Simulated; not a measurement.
# Ru4S8, a composed functional: a self-consistent calculation at fixed positions

Program: an electronic-structure code (development build), plane waves with its own PAW datasets. The cell is a known structure type with other elements put in, then strained and with its atoms displaced. It was generated, and needn't be a real material.

## Input

Lengths are in Å, energies in eV and positions fractional. Keys for the starting density, mixing and convergence are left out.

```yaml
crystal:
  lattice:
    - [5.722607, -0.040465, 0.022811]
    - [-0.040465, 5.7059, -0.041095]
    - [0.022811, -0.041095, 5.737961]
  atoms:
    - { symbol: Ru, position: [0.020002, 0.979426, 0.980811] }
    - { symbol: Ru, position: [0.505894, 0.985091, 0.488657] }
    - { symbol: Ru, position: [0.503693, 0.495151, 0.011871] }
    - { symbol: Ru, position: [0.022579, 0.504314, 0.503] }
    - { symbol: S, position: [0.389634, 0.387321, 0.377318] }
    - { symbol: S, position: [0.109776, 0.606542, 0.87959] }
    - { symbol: S, position: [0.876927, 0.11845, 0.623474] }
    - { symbol: S, position: [0.623463, 0.852151, 0.106348] }
    - { symbol: S, position: [0.633096, 0.627532, 0.62773] }
    - { symbol: S, position: [0.878427, 0.353858, 0.118187] }
    - { symbol: S, position: [0.128325, 0.884085, 0.396988] }
    - { symbol: S, position: [0.399347, 0.121118, 0.893007] }
kpoints:
  mp_grid: { grid: [3, 3, 3], shift: [0.5, 0.0, 0.5] }
magnetization:
  spin_polarized: false
scf:
  occupations: { method: cold, width: 0.0342 }
  lower_state_search: "off"
hamiltonian:
  pseudopotentials: { kind: paw }
  xc:
    exchange: { pbe: { weight: 1.0, kappa: 0.768, mu: 0.1739 } }
    correlation: lyp
basis:
  ecutwfc: 420
```

## Result

- Free energy: -30526.3486 eV per cell, -2543.8624 eV per atom (its zero depends on the PAW datasets)
- Energy extrapolated to zero smearing: -30526.3486 eV per cell
- Valence electrons: 112
- k-points at the start of the run: 14
- Spin: not polarised

Electrons near each atom are the smooth valence density's integral over a sphere (radii in Å: Ru 1.40, S 1.32). The spheres may overlap, only waves up to 11 Å⁻¹ are summed, and the values aren't ionic charges.

| Atom | Electrons |
|---|---|
| Ru 1 | 15.40 |
| Ru 2 | 15.40 |
| Ru 3 | 15.60 |
| Ru 4 | 15.44 |
| S 5 | 5.53 |
| S 6 | 5.58 |
| S 7 | 5.48 |
| S 8 | 5.57 |
| S 9 | 5.46 |
| S 10 | 5.42 |
| S 11 | 5.53 |
| S 12 | 5.50 |

Long-wave Fourier components of the smooth valence density, as its integral over the cell times exp(-iG·r), in electrons:

| h k l | d, Å | Re | Im |
|---|---|---|---|
| 0 0 1 | 5.737 | 0.38 | 0.53 |
| 1 0 0 | 5.722 | -0.51 | -1.73 |
| 0 1 0 | 5.705 | -0.35 | 3.01 |
| 0 1 -1 | 4.075 | 0.29 | -2.19 |
| 1 -1 0 | 4.069 | 0.00 | -0.25 |
| 1 0 1 | 4.067 | -1.05 | 4.48 |
| 1 0 -1 | 4.036 | -0.14 | -3.23 |
| 0 1 1 | 4.017 | -0.95 | 0.68 |
| 1 1 0 | 4.012 | 0.26 | 1.07 |
| 1 -1 1 | 3.344 | 33.1 | -4.58 |
| 1 1 -1 | 3.295 | 32.6 | -1.27 |
| 1 -1 -1 | 3.295 | 32.0 | -5.47 |
| 1 1 1 | 3.281 | 31.3 | -0.94 |
| 0 0 2 | 2.869 | 38.7 | 1.69 |

This state isn't known to be the ground state.
